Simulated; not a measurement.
# O2FeNa, a composed functional: a self-consistent calculation at fixed positions

Program: an electronic-structure code (development build), plane waves with its own PAW datasets. The cell is a known structure type with other elements put in, at an estimated volume. It was generated, and needn't be a real material.

## Input

Lengths are in Å, energies in eV and positions fractional. Keys for the starting density, mixing and convergence are left out.

```yaml
crystal:
  lattice:
    - [0.0, 2.898488, 0.0]
    - [2.700863, -1.449244, 0.0]
    - [-0.716859, 1.449244, -5.306462]
  atoms:
    - { symbol: O, position: [0.278, 0.761, 0.205], spin: 0.0 }
    - { symbol: O, position: [0.722, 0.239, 0.795], spin: 0.0 }
    - { symbol: Fe, position: [0.0, 0.0, 0.0], spin: 4.0 }
    - { symbol: Na, position: [0.5, 0.5, 0.5], spin: 0.0 }
kpoints:
  mp_grid: { grid: [4, 4, 2], shift: [0, 0, 0] }
magnetization:
  spin_polarized: true
scf:
  occupations: { method: gaussian, width: 0.0835 }
hamiltonian:
  pseudopotentials: { kind: paw }
  xc: { preset: r2scan0, exx: 0.079 }
basis:
  ecutwfc: 500
```

## Result

The hybrid ran on the mesh above. Its free energy and density were then corrected to a 7×7×4 mesh, by adding the change that an r2SCAN run showed between the two meshes.

- Free energy: -7112.5468 eV per cell, -1778.1367 eV per atom (its zero depends on the PAW datasets)
- Valence electrons: 37
- k-points at the start of the run: 20
- Spin: collinear
- Total spin moment of the cell: about 5.0 μB

Electrons near each atom are the smooth valence density's integral over a sphere (radii in Å: O 0.95, Fe 1.40, Na 1.40). The spheres may overlap, only waves up to 11 Å⁻¹ are summed, and the values aren't ionic charges. The spin moments are the program's own, from other spheres that don't overlap.

| Atom | Electrons | Spin moment, μB |
|---|---|---|
| O 1 | 5.77 | 0.34 |
| O 2 | 5.77 | 0.34 |
| Fe 3 | 15.80 | 3.96 |
| Na 4 | 8.59 | 0.01 |

Long-wave Fourier components of the smooth valence density, as the integral over the cell of the density times exp(-iG·r), in electrons:

| h k l | d, Å | Re | Im |
|---|---|---|---|
| 0 0 1 | 5.306 | 9.05 | 0.00 |
| 0 1 0 | 2.677 | 4.66 | 0.00 |
| 0 0 2 | 2.653 | 9.64 | 0.00 |
| 0 1 -1 | 2.530 | 8.73 | 0.00 |
| 1 -1 1 | 2.515 | 2.44 | 0.00 |
| 1 0 0 | 2.515 | 2.44 | 0.00 |
| 1 0 1 | 2.443 | 8.20 | 0.00 |
| 1 -1 0 | 2.443 | 8.20 | 0.00 |
| 0 1 1 | 2.271 | 22.2 | 0.00 |
| 1 0 -1 | 2.134 | 20.4 | 0.00 |
| 1 -1 2 | 2.134 | 20.4 | 0.00 |
| 0 1 -2 | 2.025 | -0.59 | 0.00 |
| 1 0 2 | 2.008 | 0.73 | 0.00 |
| 1 -1 -1 | 2.008 | 0.73 | 0.00 |

This state isn't known to be the ground state. The atoms' spin moments are those before the correction to the finer mesh. A hybrid can settle in a wrong state on a partly filled d or f shell, so these values are doubtful.
